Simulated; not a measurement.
# WNiO6La2, PBE: a self-consistent calculation at fixed positions

Program: an electronic-structure code (development build), plane waves with its own PAW datasets. The cell is a known structure type with other elements put in, at an estimated volume. It was generated, and needn't be a real material.

## Input

Lengths are in Å, energies in eV and positions fractional. Keys for the starting density, mixing and convergence are left out.

```yaml
crystal:
  lattice:
    - [0.0, 5.533215, 0.0]
    - [5.533215, 0.0, 0.0]
    - [2.766607, 2.766607, -3.950393]
  atoms:
    - { symbol: W, position: [0.5, 0.5, 0.0] }
    - { symbol: Ni, position: [0.0, 0.0, 0.0] }
    - { symbol: O, position: [0.2277, 0.2861, 0.0] }
    - { symbol: O, position: [0.2861, 0.7723, 0.0] }
    - { symbol: O, position: [0.7723, 0.7139, 0.0] }
    - { symbol: O, position: [0.7139, 0.2277, 0.0] }
    - { symbol: O, position: [0.2571, 0.2571, 0.4858] }
    - { symbol: O, position: [0.7429, 0.7429, 0.5142] }
    - { symbol: La, position: [0.75, 0.25, 0.5] }
    - { symbol: La, position: [0.25, 0.75, 0.5] }
kpoints:
  mp_grid: { grid: [4, 4, 5], shift: [0.0, 0.0, 0.0] }
magnetization:
  spin_polarized: true
  magnetic_field: -220.14
scf:
  occupations: { method: fermi_dirac }
hamiltonian:
  pseudopotentials: { kind: paw }
  xc: pbe
basis:
  ecutwfc: 420
```

## Result

- Free energy: -32137.3301 eV per cell, -3213.7330 eV per atom (its zero depends on the PAW datasets)
- Energy extrapolated to zero smearing: -32137.2067 eV per cell
- Valence electrons: 90
- k-points at the start of the run: 42
- Spin: collinear
- Total spin moment of the cell: about -2.4 μB

Electrons near each atom are the smooth valence density's integral over a sphere (radii in Å: W 1.40, Ni 1.38, O 0.95, La 1.40). The spheres may overlap, only waves up to 11 Å⁻¹ are summed, and the values aren't ionic charges. The spin moments are the program's own, from other spheres that don't overlap.

| Atom | Electrons | Spin moment, μB |
|---|---|---|
| W 1 | 13.83 | -0.25 |
| Ni 2 | 18.05 | -1.27 |
| O 3 | 5.78 | -0.04 |
| O 4 | 5.78 | -0.04 |
| O 5 | 5.78 | -0.04 |
| O 6 | 5.78 | -0.04 |
| O 7 | 5.77 | -0.05 |
| O 8 | 5.77 | -0.05 |
| La 9 | 8.16 | -0.07 |
| La 10 | 8.16 | -0.07 |

Long-wave Fourier components of the smooth valence density, as its integral over the cell times exp(-iG·r), in electrons:

| h k l | d, Å | Re | Im |
|---|---|---|---|
| 0 1 1 | 4.532 | 4.15 | 0.00 |
| 0 1 0 | 4.532 | 4.15 | 0.00 |
| 1 0 0 | 4.532 | 4.15 | 0.00 |
| 1 0 1 | 4.532 | 4.15 | 0.00 |
| 0 0 1 | 3.950 | 22.9 | 0.00 |
| 1 -1 0 | 3.913 | 22.2 | 0.00 |
| 1 1 1 | 3.913 | 22.2 | 0.00 |
| 1 1 0 | 2.780 | 17.7 | 0.00 |
| 1 1 2 | 2.780 | 17.7 | 0.00 |
| 1 -1 1 | 2.780 | 17.7 | 0.00 |
| 1 -1 -1 | 2.780 | 17.7 | 0.00 |
| 0 2 1 | 2.767 | 19.3 | 0.00 |
| 2 0 1 | 2.767 | 19.3 | 0.00 |
| 0 1 2 | 2.378 | 6.96 | 0.00 |

This state isn't known to be the ground state.
